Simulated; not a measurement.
# Zn2AgAu, PBE: a self-consistent calculation at fixed positions

Program: an electronic-structure code (development build), plane waves with its own PAW datasets. The cell matches entry 2310025 of the Crystallography Open Database, at 0.986 times its volume per atom.

## Input

Lengths are in Å, energies in eV and positions fractional. Keys for the starting density, mixing and convergence are left out.

```yaml
crystal:
  lattice:
    - [0.0, 3.133476, 3.133476]
    - [3.133476, 0.0, 3.133476]
    - [3.133476, 3.133476, 0.0]
  atoms:
    - { symbol: Zn, position: [0.25, 0.25, 0.25] }
    - { symbol: Zn, position: [0.75, 0.75, 0.75] }
    - { symbol: Ag, position: [0.0, 0.0, 0.0] }
    - { symbol: Au, position: [0.5, 0.5, 0.5] }
kpoints:
  mp_grid: { grid: [5, 5, 5], shift: [0.0, 0.0, 0.0] }
magnetization:
  spin_polarized: false
scf:
  occupations: { method: fermi_dirac }
  lower_state_search: "off"
hamiltonian:
  pseudopotentials: { kind: paw }
  xc: pbe
basis:
  ecutwfc: 420
```

## Result

- Free energy: -27378.5367 eV per cell, -6844.6342 eV per atom (its zero depends on the PAW datasets)
- Energy extrapolated to zero smearing: -27378.5173 eV per cell
- Valence electrons: 62
- k-points at the start of the run: 10
- Spin: not polarised

Electrons near each atom are the smooth valence density's integral over a sphere (radii in Å: Zn 1.40, Ag 1.40, Au 1.40). The spheres may overlap, only waves up to 11 Å⁻¹ are summed, and the values aren't ionic charges.

| Atom | Electrons |
|---|---|
| Zn 1 | 11.45 |
| Zn 2 | 11.45 |
| Ag 3 | 18.20 |
| Au 4 | 17.95 |

Long-wave Fourier components of the smooth valence density, as its integral over the cell times exp(-iG·r), in electrons:

| h k l | d, Å | Re | Im |
|---|---|---|---|
| 0 1 0 | 3.618 | 0.69 | 0.00 |
| 1 0 0 | 3.618 | 0.69 | 0.00 |
| 0 0 1 | 3.618 | 0.69 | 0.00 |
| 1 1 1 | 3.618 | 0.69 | 0.00 |
| 0 1 1 | 3.134 | 7.92 | 0.00 |
| 1 0 1 | 3.134 | 7.92 | 0.00 |
| 1 1 0 | 3.134 | 7.92 | 0.00 |
| 0 1 -1 | 2.216 | 31.5 | 0.00 |
| 1 0 -1 | 2.216 | 31.5 | 0.00 |
| 1 1 2 | 2.216 | 31.5 | 0.00 |
| 1 2 1 | 2.216 | 31.5 | 0.00 |
| 1 -1 0 | 2.216 | 31.5 | 0.00 |
| 2 1 1 | 2.216 | 31.5 | 0.00 |
| 0 1 2 | 1.890 | 1.35 | 0.00 |

This state isn't known to be the ground state.
